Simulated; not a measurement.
# Tl12Se12As4, a composed functional: a self-consistent calculation at fixed positions

Program: an electronic-structure code (development build), plane waves with its own PAW datasets. The cell is a crystal's, with a point defect. It was generated, and needn't be a real material. It carries a charge of -2 e.

## Input

Lengths are in Å, energies in eV and positions fractional. Keys for the starting density, mixing and convergence are left out.

```yaml
crystal:
  lattice:
    - [4.986375, 8.836876, 0.003899]
    - [-4.976025, 2.94395, 9.603703]
    - [4.8544, -2.86728, 4.715293]
  atoms:
    - { symbol: Tl, position: [0.311623, 0.094081, 0.800091] }
    - { symbol: Tl, position: [0.308502, 0.59281, 0.301719] }
    - { symbol: Se, position: [0.802946, 0.098682, 0.291864] }
    - { symbol: Tl, position: [0.811201, 0.611754, 0.796064] }
    - { symbol: Tl, position: [0.188387, 0.105247, 0.297437] }
    - { symbol: Tl, position: [0.20055, 0.592059, 0.791583] }
    - { symbol: Tl, position: [0.692869, 0.104686, 0.796686] }
    - { symbol: Tl, position: [0.696186, 0.599843, 0.286544] }
    - { symbol: Tl, position: [0.001881, 0.296307, 0.917872] }
    - { symbol: Tl, position: [0.989786, 0.792201, 0.414879] }
    - { symbol: Tl, position: [0.492952, 0.299394, 0.395545] }
    - { symbol: Tl, position: [0.498246, 0.789651, 0.922049] }
    - { symbol: Se, position: [0.300119, 0.330358, 0.999425] }
    - { symbol: Se, position: [0.313569, 0.819829, 0.511281] }
    - { symbol: Se, position: [0.803664, 0.336184, 0.511606] }
    - { symbol: Se, position: [0.813161, 0.831084, 0.025713] }
    - { symbol: Se, position: [0.192611, 0.33189, 0.530617] }
    - { symbol: Se, position: [0.19562, 0.833864, 0.010952] }
    - { symbol: Tl, position: [0.693151, 0.324488, 0.009877] }
    - { symbol: Se, position: [0.695715, 0.830542, 0.521851] }
    - { symbol: Se, position: [0.012023, 0.02993, 0.630557] }
    - { symbol: Se, position: [0.987461, 0.516408, 0.135298] }
    - { symbol: Se, position: [0.497549, 0.017263, 0.127612] }
    - { symbol: Se, position: [0.500078, 0.526983, 0.63849] }
    - { symbol: As, position: [0.991705, 0.372128, 0.360822] }
    - { symbol: As, position: [0.994105, 0.866462, 0.87722] }
    - { symbol: As, position: [0.498968, 0.373871, 0.870524] }
    - { symbol: As, position: [0.505869, 0.877226, 0.37509] }
kpoints:
  mp_grid: { grid: [2, 2, 3], shift: [0.0, 0.5, 0.0] }
magnetization:
  spin_polarized: false
scf:
  occupations: { method: fermi_dirac }
  lower_state_search: "off"
hamiltonian:
  pseudopotentials: { kind: paw }
  xc: { exchange: { slater: 0.16, b88: 0.84 }, correlation: pbe }
total_charge: -2
basis:
  ecutwfc: 420
```

## Result

- Free energy: -221875.4304 eV per cell, -7924.1225 eV per atom (its zero depends on the PAW datasets)
- Energy extrapolated to zero smearing: -221875.2244 eV per cell
- Valence electrons: 410
- k-points at the start of the run: 6
- Spin: not polarised

Electrons near each atom are the smooth valence density's integral over a sphere (radii in Å: Tl 1.40, Se 1.40, As 1.40). The spheres may overlap, only waves up to 11 Å⁻¹ are summed, and the values aren't ionic charges.

| Atom | Electrons |
|---|---|
| Tl 1 | 11.19 |
| Tl 2 | 11.20 |
| Se 3 | 14.71 |
| Tl 4 | 11.21 |
| Tl 5 | 11.17 |
| Tl 6 | 11.18 |
| Tl 7 | 11.18 |
| Tl 8 | 11.19 |
| Tl 9 | 11.20 |
| Tl 10 | 11.18 |
| Tl 11 | 11.16 |
| Tl 12 | 11.19 |
| Se 13 | 15.07 |
| Se 14 | 15.04 |
| Se 15 | 15.05 |
| Se 16 | 15.14 |
| Se 17 | 14.97 |
| Se 18 | 15.05 |
| Tl 19 | 11.52 |
| Se 20 | 15.07 |
| Se 21 | 14.93 |
| Se 22 | 15.22 |
| Se 23 | 15.09 |
| Se 24 | 15.09 |
| As 25 | 14.50 |
| As 26 | 14.43 |
| As 27 | 14.62 |
| As 28 | 14.49 |

Long-wave Fourier components of the smooth valence density, as the integral over the cell of the density times exp(-iG·r), in electrons:

| h k l | d, Å | Re | Im |
|---|---|---|---|
| 0 1 0 | 11.075 | 1.96 | 0.94 |
| 1 0 0 | 10.145 | 2.04 | 1.70 |
| 1 1 0 | 7.531 | -3.55 | 0.71 |
| 1 -1 0 | 7.431 | 3.27 | 7.98 |
| 0 0 1 | 7.261 | -1.26 | -2.62 |
| 0 1 1 | 6.553 | 0.99 | -2.36 |
| 1 0 -1 | 5.952 | -7.67 | -0.52 |
| 1 0 1 | 5.858 | 10.2 | -7.09 |
| 0 1 -1 | 5.684 | 3.95 | 6.25 |
| 0 2 0 | 5.537 | -14.7 | 67.6 |
| 1 -1 -1 | 5.523 | -22.9 | -74.5 |
| 1 1 1 | 5.487 | -27.5 | 67.5 |
| 2 0 0 | 5.072 | 1.20 | 11.0 |
| 1 1 -1 | 5.002 | -1.47 | 1.75 |

This state isn't known to be the ground state.
